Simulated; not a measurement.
# Re2C, PBE: a self-consistent calculation at fixed positions

Program: an electronic-structure code (development build), plane waves with its own PAW datasets. The cell is a known structure type with other elements put in, then strained and with its atoms displaced. It was generated, and needn't be a real material.

## Input

Lengths are in Å, energies in eV and positions fractional. Keys for the starting density, mixing and convergence are left out.

```yaml
crystal:
  lattice:
    - [-0.001202, 2.448746, 2.439686]
    - [2.427362, 0.004335, 2.43415]
    - [2.430651, 2.446497, 0.001046]
  atoms:
    - { symbol: Re, position: [0.237915, 0.230446, 0.248157] }
    - { symbol: Re, position: [0.744725, 0.7225, 0.754675] }
    - { symbol: C, position: [0.993768, 0.979402, 0.974805] }
kpoints:
  mp_grid: { grid: [6, 6, 6], shift: [0.0, 0.5, 0.5] }
magnetization:
  spin_polarized: false
scf:
  occupations: { method: fermi_dirac }
  lower_state_search: "off"
hamiltonian:
  pseudopotentials: { kind: paw }
  xc: pbe
basis:
  ecutwfc: 420
```

## Result

- Free energy: -21980.5702 eV per cell, -7326.8567 eV per atom (its zero depends on the PAW datasets)
- Energy extrapolated to zero smearing: -21980.5486 eV per cell
- Valence electrons: 34
- k-points at the start of the run: 108
- Spin: not polarised

Electrons near each atom are the smooth valence density's integral over a sphere (radii in Å: Re 1.40, C 1.06). The spheres may overlap, only waves up to 11 Å⁻¹ are summed, and the values aren't ionic charges.

| Atom | Electrons |
|---|---|
| Re 1 | 15.21 |
| Re 2 | 15.22 |
| C 3 | 4.60 |

Long-wave Fourier components of the smooth valence density, as its integral over the cell times exp(-iG·r), in electrons:

| h k l | d, Å | Re | Im |
|---|---|---|---|
| 1 0 0 | 2.818 | 2.54 | 0.11 |
| 1 1 1 | 2.816 | 1.82 | 0.65 |
| 0 0 1 | 2.814 | 2.49 | 0.34 |
| 0 1 0 | 2.809 | 1.78 | 0.22 |
| 1 0 1 | 2.445 | -11.1 | -0.20 |
| 1 1 0 | 2.436 | -10.8 | -2.28 |
| 0 1 1 | 2.430 | -10.9 | -1.23 |
| 2 1 1 | 1.728 | 7.25 | 1.95 |
| 1 1 2 | 1.724 | 7.23 | 1.63 |
| 0 1 -1 | 1.724 | 7.37 | 0.99 |
| 1 -1 0 | 1.723 | 7.41 | -0.69 |
| 1 0 -1 | 1.722 | 7.41 | 0.30 |
| 1 2 1 | 1.719 | 6.93 | 2.57 |
| 2 1 2 | 1.474 | 0.56 | 0.28 |

This state isn't known to be the ground state.
